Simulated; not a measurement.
# S4Sr2, revPBE: a self-consistent calculation at fixed positions

Program: an electronic-structure code (development build), plane waves with its own PAW datasets. The cell matches entry 2107167 of the Crystallography Open Database, at 1.002 times its volume per atom.

## Input

Lengths are in Å, energies in eV and positions fractional. Keys for the starting density, mixing and convergence are left out.

```yaml
crystal:
  lattice:
    - [-3.04980521, 3.04980521, 3.81088048]
    - [3.04980521, -3.04980521, 3.81088048]
    - [3.04980521, 3.04980521, -3.81088048]
  atoms:
    - { symbol: S, position: [0.622, 0.122, 0.744] }
    - { symbol: S, position: [0.122, 0.378, 0.5] }
    - { symbol: S, position: [0.378, 0.878, 0.256] }
    - { symbol: S, position: [0.878, 0.622, 0.5] }
    - { symbol: Sr, position: [0.25, 0.25, 0.0] }
    - { symbol: Sr, position: [0.75, 0.75, 0.0] }
kpoints:
  mp_grid: { grid: [4, 4, 4], shift: [0.5, 0.5, 0.5] }
magnetization:
  spin_polarized: false
scf:
  occupations: { method: fermi_dirac }
  lower_state_search: "off"
hamiltonian:
  pseudopotentials: { kind: paw }
  xc: revpbe
basis:
  ecutwfc: 420
```

## Result

- Free energy: -10724.4662 eV per cell, -1787.4110 eV per atom (its zero depends on the PAW datasets)
- Energy extrapolated to zero smearing: -10724.4661 eV per cell
- Valence electrons: 44
- k-points at the start of the run: 11
- Spin: not polarised

Electrons near each atom are the smooth valence density's integral over a sphere (radii in Å: S 1.32, Sr 1.40). The spheres may overlap, only waves up to 11 Å⁻¹ are summed, and the values aren't ionic charges.

| Atom | Electrons |
|---|---|
| S 1 | 5.43 |
| S 2 | 5.43 |
| S 3 | 5.43 |
| S 4 | 5.43 |
| Sr 5 | 8.04 |
| Sr 6 | 8.04 |

Long-wave Fourier components of the smooth valence density, as its integral over the cell times exp(-iG·r), in electrons:

| h k l | d, Å | Re | Im |
|---|---|---|---|
| 1 -1 0 | 4.313 | 4.64 | 0.00 |
| 0 0 1 | 4.313 | 4.64 | 0.00 |
| 1 1 -1 | 3.811 | 2.67 | 0.00 |
| 1 -1 -1 | 3.050 | 9.75 | 0.00 |
| 1 -1 1 | 3.050 | 9.75 | 0.00 |
| 0 2 -1 | 2.856 | -13.5 | 0.00 |
| 1 1 0 | 2.856 | -13.5 | 0.00 |
| 2 0 -1 | 2.856 | -13.5 | 0.00 |
| 1 1 -2 | 2.856 | -13.5 | 0.00 |
| 0 1 1 | 2.568 | 5.50 | 0.00 |
| 1 -2 0 | 2.568 | -5.50 | 0.00 |
| 2 -1 -1 | 2.568 | -5.50 | 0.00 |
| 1 0 1 | 2.568 | -5.50 | 0.00 |
| 1 0 -2 | 2.568 | 5.50 | 0.00 |

This state isn't known to be the ground state.
